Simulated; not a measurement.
# Zn2P2Yb, a composed functional +U: a self-consistent calculation at fixed positions

Program: an electronic-structure code (development build), plane waves with its own PAW datasets. The cell is strained, with displaced atoms. It was generated, and needn't be a real material.

## Input

Lengths are in Å, energies in eV and positions fractional. Keys for the starting density, mixing and convergence are left out.

```yaml
crystal:
  lattice:
    - [2.046285, 3.527358, -0.02161]
    - [-2.044997, 3.526614, -0.025583]
    - [0.00664, -0.045541, 6.847498]
  atoms:
    - { symbol: Zn, position: [0.232174, 0.380401, 0.617652] }
    - { symbol: Zn, position: [0.680823, 0.616534, 0.383938] }
    - { symbol: P, position: [0.391427, 0.269765, 0.297981] }
    - { symbol: P, position: [0.668643, 0.600441, 0.750585] }
    - { symbol: Yb, position: [0.047421, 0.059366, 0.031953] }
kpoints:
  mp_grid: { grid: [5, 5, 3], shift: [0.0, 0.0, 0.0] }
magnetization:
  spin_polarized: false
scf:
  occupations: { method: fermi_dirac }
hamiltonian:
  pseudopotentials: { kind: paw }
  xc: { exchange: { pbe: 0.44, rpbe: 0.56 }, correlation: lyp }
  hubbard:
    projectors: all-electron-ortho-atomic
    sites: [{ species: P, l: p, u_eff: 4.63 }]
basis:
  ecutwfc: 420
```

## Result

- Free energy: -21949.9156 eV per cell, -4389.9831 eV per atom (its zero depends on the PAW datasets)
- Energy extrapolated to zero smearing: -21949.8869 eV per cell
- Valence electrons: 58
- k-points at the start of the run: 38
- Spin: not polarised

Electrons near each atom are the smooth valence density's integral over a sphere (radii in Å: Zn 1.40, P 1.39, Yb 1.40). The spheres may overlap, only waves up to 11 Å⁻¹ are summed, and the values aren't ionic charges.

| Atom | Electrons |
|---|---|
| Zn 1 | 11.53 |
| Zn 2 | 11.46 |
| P 3 | 4.94 |
| P 4 | 4.83 |
| Yb 5 | 22.04 |

Eigenvalues of the Hubbard occupation matrices (for one spin):

- P 3 3p: 0.75 0.76 0.80
- P 4 3p: 0.73 0.77 0.81

Long-wave Fourier components of the smooth valence density, as its integral over the cell times exp(-iG·r), in electrons:

| h k l | d, Å | Re | Im |
|---|---|---|---|
| 0 0 1 | 6.847 | 3.83 | -4.03 |
| 1 0 0 | 3.540 | 11.1 | -5.38 |
| 0 1 0 | 3.538 | 0.88 | -7.78 |
| 1 1 0 | 3.527 | 2.75 | -14.4 |
| 0 0 2 | 3.424 | 13.5 | -5.52 |
| 0 1 -1 | 3.154 | 21.7 | -0.82 |
| 1 1 -1 | 3.152 | 27.6 | -4.38 |
| 1 0 -1 | 3.151 | 11.5 | -4.36 |
| 1 0 1 | 3.138 | 25.1 | -3.60 |
| 0 1 1 | 3.133 | 28.2 | -9.93 |
| 1 1 1 | 3.118 | 12.4 | -13.4 |
| 1 1 -2 | 2.473 | 2.37 | -7.05 |
| 0 1 -2 | 2.471 | 23.8 | 1.00 |
| 1 0 -2 | 2.467 | 29.1 | 5.68 |

This state isn't known to be the ground state.
